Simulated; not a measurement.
# Se4Ga2Ag, HSE06: a self-consistent calculation at fixed positions

Program: an electronic-structure code (development build), plane waves with its own PAW datasets. The cell is a known structure type with other elements put in, then strained and with its atoms displaced. It was generated, and needn't be a real material.

## Input

Lengths are in Å, energies in eV and positions fractional. Keys for the starting density, mixing and convergence are left out.

```yaml
crystal:
  lattice:
    - [0.007889, 5.770134, -0.033833]
    - [5.661323, 0.007889, 0.018513]
    - [2.817312, 2.920618, -5.114373]
  atoms:
    - { symbol: Se, position: [0.409891, 0.374355, 0.732193] }
    - { symbol: Se, position: [0.606223, 0.12281, 0.257116] }
    - { symbol: Se, position: [0.879375, 0.90372, 0.717611] }
    - { symbol: Se, position: [0.122963, 0.602465, 0.257338] }
    - { symbol: Ga, position: [0.738974, 0.249477, 0.502049] }
    - { symbol: Ga, position: [0.470359, 0.460625, 0.024705] }
    - { symbol: Ag, position: [0.024117, 0.01748, 0.963288] }
kpoints:
  mp_grid: { grid: [2, 2, 2], shift: [0, 0, 0] }
magnetization:
  spin_polarized: false
scf:
  occupations: { method: gaussian, width: 0.0843 }
hamiltonian:
  pseudopotentials: { kind: paw }
  xc: hse06
basis:
  ecutwfc: 420
```

## Result

The hybrid ran on the mesh above. Its free energy and density were then corrected to a 4×4×4 mesh, by adding the change that a PBE run showed between the two meshes.

- Free energy: -37044.6612 eV per cell, -5292.0945 eV per atom (its zero depends on the PAW datasets)
- Valence electrons: 109
- k-points at the start of the run: 8
- Spin: not polarised

Electrons near each atom are the smooth valence density's integral over a sphere (radii in Å: Se 1.40, Ga 1.40, Ag 1.40). The spheres may overlap, only waves up to 11 Å⁻¹ are summed, and the values aren't ionic charges.

| Atom | Electrons |
|---|---|
| Se 1 | 15.38 |
| Se 2 | 15.15 |
| Se 3 | 15.13 |
| Se 4 | 15.14 |
| Ga 5 | 12.60 |
| Ga 6 | 12.28 |
| Ag 7 | 18.30 |

Long-wave Fourier components of the smooth valence density, as its integral over the cell times exp(-iG·r), in electrons:

| h k l | d, Å | Re | Im |
|---|---|---|---|
| 0 0 1 | 5.106 | 10.1 | 1.84 |
| 1 0 1 | 5.050 | 2.01 | -11.9 |
| 1 0 0 | 4.998 | 1.82 | 7.47 |
| 0 1 0 | 4.965 | 5.87 | -18.7 |
| 0 1 1 | 4.937 | 4.73 | 14.0 |
| 1 1 1 | 4.047 | 14.4 | 5.61 |
| 1 -1 0 | 4.035 | 14.5 | -2.48 |
| 1 -1 1 | 3.187 | 29.9 | 45.2 |
| 1 1 2 | 3.177 | 35.0 | -40.7 |
| 1 1 0 | 3.166 | 31.9 | 45.5 |
| 1 -1 -1 | 3.146 | 27.5 | -46.0 |
| 1 0 2 | 2.948 | 6.89 | 12.3 |
| 0 1 -1 | 2.926 | 1.92 | -1.20 |
| 1 0 -1 | 2.917 | 5.69 | -16.5 |

This state isn't known to be the ground state.
